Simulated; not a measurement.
# Sr2FeO4, LDA +U: a self-consistent calculation at fixed positions

Program: an electronic-structure code (development build), plane waves with its own PAW datasets. The cell is a known structure type with other elements put in, at an estimated volume. It was generated, and needn't be a real material.

## Input

Lengths are in Å, energies in eV and positions fractional. Keys for the starting density, mixing and convergence are left out.

```yaml
crystal:
  lattice:
    - [0.0, 3.764196, 0.0]
    - [3.764196, 0.0, 0.0]
    - [1.882098, 1.882098, -6.210377]
  symmetry: { detect: false, time_reversal: true }
  atoms:
    - { symbol: Sr, position: [0.356, 0.356, 0.288] }
    - { symbol: Sr, position: [0.644, 0.644, 0.712] }
    - { symbol: Fe, position: [0.0, 0.0, 0.0], spin: 4.0 }
    - { symbol: O, position: [0.5, 0.0, 0.0] }
    - { symbol: O, position: [0.0, 0.5, 0.0] }
    - { symbol: O, position: [0.157, 0.157, 0.686] }
    - { symbol: O, position: [0.843, 0.843, 0.314] }
kpoints:
  mp_grid: { grid: [5, 5, 3], shift: [0.0, 0.0, 0.0] }
magnetization:
  spin_polarized: true
scf:
  occupations: { method: fermi_dirac, width: 0.055 }
  lower_state_search: "off"
hamiltonian:
  pseudopotentials: { kind: paw }
  xc: lda
  hubbard:
    projectors: all-electron-ortho-atomic
    sites:
      - { l: d, u_eff: 6.33, site: 2 }
      - { l: p, u_eff: 0.0, site: 3 }
      - { l: p, u_eff: 0.0, site: 4 }
      - { l: p, u_eff: 0.0, site: 5 }
      - { l: p, u_eff: 0.0, site: 6 }
    v: [{ species: [Fe, O], l: [d, p], v: 1.1, r_cut: 2.259 }]
basis:
  ecutwfc: 420
```

## Result

- Free energy: -13533.1276 eV per cell, -1933.3039 eV per atom (its zero depends on the PAW datasets)
- Energy extrapolated to zero smearing: -13533.1238 eV per cell
- Valence electrons: 60
- k-points at the start of the run: 38
- Spin: collinear
- Total spin moment of the cell: about 4.0 μB

Electrons near each atom are the smooth valence density's integral over a sphere (radii in Å: Sr 1.40, Fe 1.40, O 0.95). The spheres may overlap, only waves up to 11 Å⁻¹ are summed, and the values aren't ionic charges. The spin moments are the program's own, from other spheres that don't overlap.

| Atom | Electrons | Spin moment, μB |
|---|---|---|
| Sr 1 | 8.16 | 0.01 |
| Sr 2 | 8.16 | 0.01 |
| Fe 3 | 16.87 | 3.33 |
| O 4 | 5.74 | 0.10 |
| O 5 | 5.74 | 0.10 |
| O 6 | 5.61 | 0.01 |
| O 7 | 5.61 | 0.01 |

Long-wave Fourier components of the smooth valence density, as its integral over the cell times exp(-iG·r), in electrons:

| h k l | d, Å | Re | Im |
|---|---|---|---|
| 0 0 1 | 6.210 | 17.5 | 0.00 |
| 0 1 0 | 3.602 | 10.7 | 0.00 |
| 0 1 1 | 3.602 | 10.7 | 0.00 |
| 1 0 0 | 3.602 | 10.7 | 0.00 |
| 1 0 1 | 3.602 | 10.7 | 0.00 |
| 0 0 2 | 3.105 | 5.39 | 0.00 |
| 0 1 2 | 2.785 | 9.93 | 0.00 |
| 0 1 -1 | 2.785 | 9.93 | 0.00 |
| 1 0 2 | 2.785 | 9.93 | 0.00 |
| 1 0 -1 | 2.785 | 9.93 | 0.00 |
| 1 1 1 | 2.662 | 18.4 | 0.00 |
| 1 -1 0 | 2.662 | 18.4 | 0.00 |
| 1 1 0 | 2.446 | -2.57 | 0.00 |
| 1 1 2 | 2.446 | -2.57 | 0.00 |

This state isn't known to be the ground state.
